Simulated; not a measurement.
# B3N, r2SCAN: a self-consistent calculation at fixed positions

Program: an electronic-structure code (development build), plane waves with its own PAW datasets. The cell is a crystal's, with a point defect. It was generated, and needn't be a real material.

## Input

Lengths are in Å, energies in eV and positions fractional. Keys for the starting density, mixing and convergence are left out.

```yaml
crystal:
  lattice:
    - [3.384372, -0.070086, -0.076639]
    - [-0.070086, 3.670288, -0.022583]
    - [-0.076639, -0.022583, 3.439643]
  atoms:
    - { symbol: B, position: [0.019572, 0.477112, 0.447489] }
    - { symbol: B, position: [0.48006, 0.968549, 0.457922] }
    - { symbol: B, position: [0.502775, 0.411294, 0.051267] }
    - { symbol: "N", position: [0.5146, 0.516395, 0.49927] }
kpoints:
  mp_grid: { grid: [5, 5, 5], shift: [0.5, 0.0, 0.0] }
magnetization:
  spin_polarized: false
scf:
  occupations: { method: methfessel_paxton, width: 0.0172 }
  lower_state_search: "off"
hamiltonian:
  pseudopotentials: { kind: paw }
  xc: r2scan
basis:
  ecutwfc: 500
```

## Result

- Free energy: -844.6352 eV per cell, -211.1588 eV per atom (its zero depends on the PAW datasets)
- Energy extrapolated to zero smearing: -844.6351 eV per cell
- Valence electrons: 14
- k-points at the start of the run: 63
- Spin: not polarised

Electrons near each atom are the smooth valence density's integral over a sphere (radii in Å: B 1.15, N 1.02). The spheres may overlap, only waves up to 11 Å⁻¹ are summed, and the values aren't ionic charges.

| Atom | Electrons |
|---|---|
| B 1 | 2.67 |
| B 2 | 2.50 |
| B 3 | 2.73 |
| N 4 | 5.17 |

Long-wave Fourier components of the smooth valence density, as its integral over the cell times exp(-iG·r), in electrons:

| h k l | d, Å | Re | Im |
|---|---|---|---|
| 0 1 0 | 3.668 | -4.96 | -0.47 |
| 0 0 1 | 3.437 | -4.91 | -1.45 |
| 1 0 0 | 3.380 | -4.93 | -0.02 |
| 1 -1 0 | 2.537 | 1.86 | -0.21 |
| 0 1 -1 | 2.526 | 2.35 | -1.15 |
| 0 1 1 | 2.490 | 1.94 | -0.53 |
| 1 0 -1 | 2.466 | 2.07 | -0.23 |
| 1 1 0 | 2.437 | 1.82 | -0.41 |
| 1 0 1 | 2.357 | 1.94 | 0.14 |
| 1 -1 -1 | 2.065 | -1.02 | -0.64 |
| 1 1 -1 | 2.029 | -1.12 | 0.65 |
| 1 -1 1 | 2.018 | -1.17 | -0.23 |
| 1 1 1 | 1.950 | -1.07 | 0.88 |
| 0 2 0 | 1.834 | 2.37 | -0.02 |

This state isn't known to be the ground state.
